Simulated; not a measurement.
# C5SiNSH9, r2SCAN: a self-consistent calculation at fixed positions

Program: an electronic-structure code (development build), plane waves with its own PAW datasets. The system is an isolated atom, molecule or cluster in a periodic box.

## Input

Lengths are in Å, energies in eV and positions fractional. Keys for the starting density, mixing and convergence are left out.

```yaml
crystal:
  lattice:
    - [12.989371, 0.0, 0.0]
    - [0.0, 10.524472, 0.0]
    - [0.0, 0.0, 14.95512]
  atoms:
    - { symbol: C, position: [0.444576667, 0.575673597, 0.299938288] }
    - { symbol: Si, position: [0.358531084, 0.583858405, 0.384106532] }
    - { symbol: C, position: [0.390397962, 0.506602924, 0.491357461] }
    - { symbol: C, position: [0.434897121, 0.564067905, 0.557937079] }
    - { symbol: "N", position: [0.477785423, 0.628533462, 0.621441034] }
    - { symbol: S, position: [0.501572429, 0.549057887, 0.727977984] }
    - { symbol: C, position: [0.64191738, 0.518824495, 0.704906572] }
    - { symbol: C, position: [0.648517345, 0.426080078, 0.625010846] }
    - { symbol: H, position: [0.434450394, 0.614017121, 0.241285287] }
    - { symbol: H, position: [0.513400841, 0.51223231, 0.306681829] }
    - { symbol: H, position: [0.277800241, 0.657137158, 0.374734327] }
    - { symbol: H, position: [0.364675958, 0.409594236, 0.500968233] }
    - { symbol: H, position: [0.680093594, 0.592475079, 0.695506563] }
    - { symbol: H, position: [0.670900861, 0.469322357, 0.758714713] }
    - { symbol: H, position: [0.601119869, 0.342862842, 0.634820815] }
    - { symbol: H, position: [0.618631482, 0.474179658, 0.563338425] }
    - { symbol: H, position: [0.722199759, 0.405528389, 0.608423915] }
kpoints:
  mp_grid: { grid: [1, 1, 1], shift: [0.0, 0.0, 0.0] }
magnetization:
  spin_polarized: false
scf:
  occupations: { method: fermi_dirac }
  lower_state_search: "off"
hamiltonian:
  pseudopotentials: { kind: paw }
  xc: r2scan
basis:
  ecutwfc: 500
```

## Result

- Free energy: -3325.9988 eV per cell, -195.6470 eV per atom (its zero depends on the PAW datasets)
- Energy extrapolated to zero smearing: -3325.9987 eV per cell
- Valence electrons: 44
- k-points at the start of the run: 1
- Spin: not polarised

Electrons near each atom are the smooth valence density's integral over a sphere (radii in Å: C 1.06, Si 1.40, N 1.02, S 1.32, H 0.66). The spheres may overlap, only waves up to 11 Å⁻¹ are summed, and the values aren't ionic charges.

| Atom | Electrons |
|---|---|
| C 1 | 4.39 |
| Si 2 | 4.44 |
| C 3 | 4.64 |
| C 4 | 4.63 |
| N 5 | 5.21 |
| S 6 | 5.47 |
| C 7 | 4.69 |
| C 8 | 4.69 |
| H 9 | 1.02 |
| H 10 | 0.82 |
| H 11 | 0.83 |
| H 12 | 0.83 |
| H 13 | 1.11 |
| H 14 | 0.96 |
| H 15 | 0.89 |
| H 16 | 0.85 |
| H 17 | 0.98 |

Long-wave Fourier components of the smooth valence density, as its integral over the cell times exp(-iG·r), in electrons:

| h k l | d, Å | Re | Im |
|---|---|---|---|
| 0 0 1 | 14.955 | -24.3 | 11.6 |
| 1 0 0 | 12.989 | -33.2 | -0.81 |
| 0 1 0 | 10.524 | -36.7 | 9.11 |
| 1 0 1 | 9.807 | 6.82 | -5.69 |
| 1 0 -1 | 9.807 | 28.9 | 11.8 |
| 0 1 1 | 8.607 | 21.0 | -14.2 |
| 0 1 -1 | 8.607 | 19.2 | 5.85 |
| 1 1 0 | 8.177 | 33.2 | -8.17 |
| 1 -1 0 | 8.177 | 22.3 | 8.36 |
| 0 0 2 | 7.478 | -5.93 | -9.92 |
| 1 1 1 | 7.175 | -8.59 | 8.09 |
| 1 1 -1 | 7.175 | -28.4 | -5.26 |
| 1 -1 1 | 7.175 | -2.36 | 1.50 |
| 1 -1 -1 | 7.175 | -19.8 | -14.2 |

This state isn't known to be the ground state.
